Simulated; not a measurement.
# Ta2Te6Ag2, PBE: a self-consistent calculation at fixed positions

Program: an electronic-structure code (development build), plane waves with its own PAW datasets. The cell is a known structure type with other elements put in, then strained and with its atoms displaced. It was generated, and needn't be a real material.

## Input

Lengths are in Å, energies in eV and positions fractional. Keys for the starting density, mixing and convergence are left out.

```yaml
crystal:
  lattice:
    - [7.506637, 0.172147, -0.164647]
    - [0.084249, 3.705895, -0.017304]
    - [-3.524168, -0.120957, 9.581312]
  atoms:
    - { symbol: Ta, position: [0.340526, 0.422771, 0.301304] }
    - { symbol: Ta, position: [0.629553, 0.785292, 0.665952] }
    - { symbol: Te, position: [0.908744, 0.355481, 0.189719] }
    - { symbol: Te, position: [0.103962, 0.801559, 0.804958] }
    - { symbol: Te, position: [0.486491, 0.811715, 0.116391] }
    - { symbol: Te, position: [0.546723, 0.355713, 0.851583] }
    - { symbol: Te, position: [0.770051, 0.357994, 0.488497] }
    - { symbol: Te, position: [0.297624, 0.936201, 0.51811] }
    - { symbol: Ag, position: [0.079473, 0.98278, 0.084264] }
    - { symbol: Ag, position: [0.902837, 0.36197, 0.912996] }
kpoints:
  mp_grid: { grid: [3, 5, 2], shift: [0.0, 0.5, 0.5] }
magnetization:
  spin_polarized: false
scf:
  occupations: { method: gaussian, width: 0.2536 }
  lower_state_search: "off"
hamiltonian:
  pseudopotentials: { kind: paw }
  xc: pbe
basis:
  ecutwfc: 420
```

## Result

- Free energy: -76922.2142 eV per cell, -7692.2214 eV per atom (its zero depends on the PAW datasets)
- Energy extrapolated to zero smearing: -76922.1340 eV per cell
- Valence electrons: 160
- k-points at the start of the run: 15
- Spin: not polarised

Electrons near each atom are the smooth valence density's integral over a sphere (radii in Å: Ta 1.40, Te 1.40, Ag 1.40). The spheres may overlap, only waves up to 11 Å⁻¹ are summed, and the values aren't ionic charges.

| Atom | Electrons |
|---|---|
| Ta 1 | 10.81 |
| Ta 2 | 11.13 |
| Te 3 | 14.23 |
| Te 4 | 14.03 |
| Te 5 | 13.99 |
| Te 6 | 14.20 |
| Te 7 | 14.04 |
| Te 8 | 14.29 |
| Ag 9 | 18.58 |
| Ag 10 | 18.51 |

Long-wave Fourier components of the smooth valence density, as its integral over the cell times exp(-iG·r), in electrons:

| h k l | d, Å | Re | Im |
|---|---|---|---|
| 0 0 1 | 9.502 | 22.1 | 2.09 |
| 1 0 0 | 6.984 | 8.95 | 2.86 |
| 1 0 -1 | 6.973 | 34.8 | 4.88 |
| 1 0 1 | 4.846 | 11.0 | -2.33 |
| 1 0 -2 | 4.834 | 8.21 | 0.73 |
| 0 0 2 | 4.751 | 6.31 | -4.44 |
| 2 0 -1 | 3.751 | 22.4 | -8.01 |
| 0 1 0 | 3.703 | -2.99 | -6.27 |
| 2 0 0 | 3.492 | 16.1 | 4.54 |
| 2 0 -2 | 3.486 | -5.89 | 16.3 |
| 0 1 -1 | 3.459 | 8.74 | -2.70 |
| 0 1 1 | 3.441 | -8.13 | -4.71 |
| 1 0 2 | 3.394 | 0.33 | 5.50 |
| 1 0 -3 | 3.387 | 5.36 | -2.90 |

This state isn't known to be the ground state.
